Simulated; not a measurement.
# MoF3, r2SCAN +U with spin-orbit coupling: a self-consistent calculation at fixed positions

Program: an electronic-structure code (development build), plane waves with its own PAW datasets. The cell is a known structure type with other elements put in, at an estimated volume, with no exact symmetry. It was generated, and needn't be a real material.

## Input

Lengths are in Å, energies in eV and positions fractional. Keys for the starting density, mixing and convergence are left out.

```yaml
crystal:
  lattice:
    - [4.01501382, 0.0, 0.0]
    - [0.0, 4.01501382, 0.0]
    - [0.0, 0.0, 4.01501382]
  atoms:
    - { symbol: Mo, position: [0.022843015, 0.006512405, 0.994777262] }
    - { symbol: F, position: [0.504216289, 0.035166915, 0.00062653] }
    - { symbol: F, position: [0.010411982, 0.488758165, 0.022325945] }
    - { symbol: F, position: [0.011269913, 0.006079499, 0.501290996] }
kpoints:
  mp_grid: { grid: [5, 5, 5], shift: [0.5, 0.5, 0.5] }
magnetization:
  noncollinear: true
  spin_orbit: true
scf:
  occupations: { method: fermi_dirac, width: 0.0395 }
hamiltonian:
  pseudopotentials: { kind: paw_fr }
  xc: r2scan
  hubbard:
    projectors: all-electron-ortho-atomic
    sites: [{ species: Mo, l: d, u_eff: 1.45 }]
basis:
  ecutwfc: 500
```

## Result

- Free energy: -7389.4732 eV per cell, -1847.3683 eV per atom (its zero depends on the PAW datasets)
- Energy extrapolated to zero smearing: -7389.4617 eV per cell
- Valence electrons: 35
- k-points at the start of the run: 63
- Spin: spinor wavefunctions, with every site's spin moment under 0.01 μB

Electrons near each atom are the smooth valence density's integral over a sphere (radii in Å: Mo 1.40, F 0.96). The spheres may overlap, only waves up to 11 Å⁻¹ are summed, and the values aren't ionic charges.

| Atom | Electrons |
|---|---|
| Mo 1 | 12.97 |
| F 2 | 6.80 |
| F 3 | 6.80 |
| F 4 | 6.79 |

Eigenvalues of the Hubbard occupation matrices (spin and orbital together):

- Mo 1 4d: 0.21 0.21 0.21 0.21 0.29 0.29 0.71 0.71 0.73 0.73

Long-wave Fourier components of the smooth valence density, as the integral over the cell of the density times exp(-iG·r), in electrons:

| h k l | d, Å | Re | Im |
|---|---|---|---|
| 0 0 1 | 4.015 | 15.6 | -0.52 |
| 0 1 0 | 4.015 | 15.5 | -2.41 |
| 1 0 0 | 4.015 | 15.6 | -2.04 |
| 0 1 1 | 2.839 | 1.78 | -0.62 |
| 0 1 -1 | 2.839 | 1.86 | -2.64 |
| 1 0 1 | 2.839 | 1.76 | -1.30 |
| 1 0 -1 | 2.839 | 1.78 | -0.43 |
| 1 1 0 | 2.839 | 1.90 | -0.64 |
| 1 -1 0 | 2.839 | 2.00 | -1.23 |
| 1 1 1 | 2.318 | -7.98 | 1.43 |
| 1 1 -1 | 2.318 | -8.07 | -0.34 |
| 1 -1 1 | 2.318 | -7.89 | 0.18 |
| 1 -1 -1 | 2.318 | -8.10 | -1.58 |
| 0 0 2 | 2.007 | 16.3 | -0.91 |

A later search on this cell and these settings reached a state 498 meV per atom lower, so the state above isn't the ground state.
